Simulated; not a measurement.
# VCa2N2, a composed functional: a self-consistent calculation at fixed positions

Program: an electronic-structure code (development build), plane waves with its own PAW datasets. The cell is a known structure type with other elements put in, at an estimated volume. It was generated, and needn't be a real material.

## Input

Lengths are in Å, energies in eV and positions fractional. Keys for the starting density, mixing and convergence are left out.

```yaml
crystal:
  lattice:
    - [0.0, 3.57241713, 0.0]
    - [3.57241713, 0.0, 0.0]
    - [1.78620807, 1.78620807, -6.09786965]
  atoms:
    - { symbol: V, position: [0.0, 0.0, 0.0] }
    - { symbol: Ca, position: [0.34681, 0.34681, 0.30638] }
    - { symbol: Ca, position: [0.65319, 0.65319, 0.69362] }
    - { symbol: "N", position: [0.14331, 0.14331, 0.71338] }
    - { symbol: "N", position: [0.85669, 0.85669, 0.28662] }
kpoints:
  mp_grid: { grid: [5, 5, 3], shift: [0.0, 0.0, 0.5] }
magnetization:
  spin_polarized: false
scf:
  occupations: { method: fermi_dirac, width: 0.0948 }
  lower_state_search: "off"
hamiltonian:
  pseudopotentials: { kind: paw }
  xc: { exchange: b88, correlation: pbe }
basis:
  ecutwfc: 420
```

## Result

- Free energy: -7335.0290 eV per cell, -1467.0058 eV per atom (its zero depends on the PAW datasets)
- Energy extrapolated to zero smearing: -7334.9910 eV per cell
- Valence electrons: 43
- k-points at the start of the run: 24
- Spin: not polarised

Electrons near each atom are the smooth valence density's integral over a sphere (radii in Å: V 1.40, Ca 1.40, N 1.02). The spheres may overlap, only waves up to 11 Å⁻¹ are summed, and the values aren't ionic charges.

| Atom | Electrons |
|---|---|
| V 1 | 13.20 |
| Ca 2 | 8.62 |
| Ca 3 | 8.62 |
| N 4 | 4.95 |
| N 5 | 4.95 |

Long-wave Fourier components of the smooth valence density, as its integral over the cell times exp(-iG·r), in electrons:

| h k l | d, Å | Re | Im |
|---|---|---|---|
| 0 0 1 | 6.098 | 3.52 | 0.00 |
| 0 1 0 | 3.428 | 6.68 | 0.00 |
| 0 1 1 | 3.428 | 6.68 | 0.00 |
| 1 0 0 | 3.428 | 6.68 | 0.00 |
| 1 0 1 | 3.428 | 6.68 | 0.00 |
| 0 0 2 | 3.049 | -6.80 | 0.00 |
| 0 1 2 | 2.683 | 11.8 | 0.00 |
| 0 1 -1 | 2.683 | 11.8 | 0.00 |
| 1 0 2 | 2.683 | 11.8 | 0.00 |
| 1 0 -1 | 2.683 | 11.8 | 0.00 |
| 1 1 1 | 2.526 | 22.8 | 0.00 |
| 1 -1 0 | 2.526 | 22.8 | 0.00 |
| 1 1 2 | 2.334 | 2.34 | 0.00 |
| 1 1 0 | 2.334 | 2.34 | 0.00 |

This state isn't known to be the ground state.
